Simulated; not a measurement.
# Cu2Bi4S8K2, r2SCAN: a self-consistent calculation at fixed positions

Program: an electronic-structure code (development build), plane waves with its own PAW datasets. The cell matches entry 1527007 of the Crystallography Open Database, at 1.025 times its volume per atom.

## Input

Lengths are in Å, energies in eV and positions fractional. Keys for the starting density, mixing and convergence are left out.

```yaml
crystal:
  lattice:
    - [2.03038842, 6.94223139, 0.0]
    - [2.03038842, -6.94223139, 0.0]
    - [0.0, 0.0, -14.37752758]
  atoms:
    - { symbol: Cu, position: [0.1484, 0.8516, 0.5202] }
    - { symbol: Cu, position: [0.8516, 0.1484, 0.0202] }
    - { symbol: Bi, position: [0.38567, 0.61433, 0.82351] }
    - { symbol: Bi, position: [0.61433, 0.38567, 0.32351] }
    - { symbol: S, position: [0.2556, 0.7444, 0.368] }
    - { symbol: S, position: [0.7444, 0.2556, 0.868] }
    - { symbol: S, position: [0.2681, 0.7319, 0.637] }
    - { symbol: S, position: [0.7319, 0.2681, 0.137] }
    - { symbol: Bi, position: [0.65449, 0.34551, 0.70689] }
    - { symbol: Bi, position: [0.34551, 0.65449, 0.20689] }
    - { symbol: S, position: [0.0168, 0.9832, 0.7745] }
    - { symbol: S, position: [0.9832, 0.0168, 0.2745] }
    - { symbol: K, position: [0.1122, 0.8878, 0.9955] }
    - { symbol: K, position: [0.8878, 0.1122, 0.4955] }
    - { symbol: S, position: [0.4318, 0.5682, 0.0001] }
    - { symbol: S, position: [0.5682, 0.4318, 0.5001] }
kpoints:
  mp_grid: { grid: [5, 5, 2], shift: [0.0, 0.0, 0.5] }
magnetization:
  spin_polarized: false
scf:
  occupations: { method: fermi_dirac }
  lower_state_search: "off"
hamiltonian:
  pseudopotentials: { kind: paw }
  xc: r2scan
basis:
  ecutwfc: 500
```

## Result

- Free energy: -73248.4724 eV per cell, -4578.0295 eV per atom (its zero depends on the PAW datasets)
- Energy extrapolated to zero smearing: -73248.4697 eV per cell
- Valence electrons: 164
- k-points at the start of the run: 9
- Spin: not polarised

Electrons near each atom are the smooth valence density's integral over a sphere (radii in Å: Cu 1.40, Bi 1.40, S 1.32, K 1.40). The spheres may overlap, only waves up to 11 Å⁻¹ are summed, and the values aren't ionic charges.

| Atom | Electrons |
|---|---|
| Cu 1 | 18.56 |
| Cu 2 | 18.56 |
| Bi 3 | 12.60 |
| Bi 4 | 12.60 |
| S 5 | 5.31 |
| S 6 | 5.31 |
| S 7 | 5.32 |
| S 8 | 5.32 |
| Bi 9 | 12.60 |
| Bi 10 | 12.60 |
| S 11 | 5.26 |
| S 12 | 5.26 |
| K 13 | 7.83 |
| K 14 | 7.83 |
| S 15 | 5.39 |
| S 16 | 5.39 |

Long-wave Fourier components of the smooth valence density, as its integral over the cell times exp(-iG·r), in electrons:

| h k l | d, Å | Re | Im |
|---|---|---|---|
| 0 0 2 | 7.189 | 10.6 | 2.47 |
| 1 -1 0 | 6.942 | -17.2 | 0.00 |
| 1 -1 1 | 6.252 | 5.89 | 41.3 |
| 1 -1 -1 | 6.252 | -5.89 | 41.3 |
| 1 -1 2 | 4.994 | -2.50 | 11.7 |
| 1 -1 -2 | 4.994 | -2.50 | -11.7 |
| 1 -1 3 | 3.944 | 1.58 | -7.76 |
| 1 -1 -3 | 3.944 | -1.58 | -7.76 |
| 0 1 0 | 3.897 | 2.22 | 0.00 |
| 1 0 0 | 3.897 | 2.22 | 0.00 |
| 0 1 1 | 3.762 | -0.44 | -14.1 |
| 0 1 -1 | 3.762 | 0.44 | -14.1 |
| 1 0 1 | 3.762 | 0.44 | 14.1 |
| 1 0 -1 | 3.762 | -0.44 | 14.1 |

This state isn't known to be the ground state.
